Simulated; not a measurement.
# NdN, PBE: a self-consistent calculation at fixed positions

Program: an electronic-structure code (development build), plane waves with its own PAW datasets. The cell is a known structure type with other elements put in, then strained and with its atoms displaced. It was generated, and needn't be a real material.

## Input

Lengths are in Å, energies in eV and positions fractional. Keys for the starting density, mixing and convergence are left out.

```yaml
crystal:
  lattice:
    - [-0.013026, 2.425151, 2.373453]
    - [2.401431, -0.032622, 2.393048]
    - [2.370831, 2.414147, -0.002021]
  atoms:
    - { symbol: Nd, position: [0.9995, 0.001314, 0.991836] }
    - { symbol: "N", position: [0.523986, 0.502338, 0.474405] }
kpoints:
  mp_grid: { grid: [6, 6, 6], shift: [0.5, 0.5, 0.0] }
magnetization:
  spin_polarized: false
scf:
  occupations: { method: fermi_dirac }
  lower_state_search: "off"
hamiltonian:
  pseudopotentials: { kind: paw }
  xc: pbe
basis:
  ecutwfc: 420
```

## Result

- Free energy: -7716.3009 eV per cell, -3858.1505 eV per atom (its zero depends on the PAW datasets)
- Energy extrapolated to zero smearing: -7716.1054 eV per cell
- Valence electrons: 19
- k-points at the start of the run: 108
- Spin: not polarised

Electrons near each atom are the smooth valence density's integral over a sphere (radii in Å: Nd 1.40, N 1.02). The spheres may overlap, only waves up to 11 Å⁻¹ are summed, and the values aren't ionic charges.

| Atom | Electrons |
|---|---|
| Nd 1 | 11.86 |
| N 2 | 4.90 |

Long-wave Fourier components of the smooth valence density, as its integral over the cell times exp(-iG·r), in electrons:

| h k l | d, Å | Re | Im |
|---|---|---|---|
| 0 1 0 | 2.808 | 2.69 | 0.00 |
| 1 0 0 | 2.777 | 2.67 | 0.51 |
| 0 0 1 | 2.760 | 2.64 | -0.22 |
| 1 1 1 | 2.758 | 2.59 | 0.28 |
| 1 0 1 | 2.436 | 7.55 | 0.28 |
| 0 1 1 | 2.392 | 7.29 | 0.60 |
| 1 1 0 | 2.384 | 7.24 | -0.49 |
| 1 -1 0 | 1.722 | 3.36 | -0.19 |
| 0 1 -1 | 1.711 | 3.27 | -0.37 |
| 2 1 1 | 1.696 | 3.18 | -0.14 |
| 1 2 1 | 1.695 | 3.19 | 0.04 |
| 1 1 2 | 1.692 | 3.14 | 0.39 |
| 1 0 -1 | 1.683 | 3.04 | -0.52 |
| 1 -1 1 | 1.475 | -0.11 | 0.03 |

This state isn't known to be the ground state.
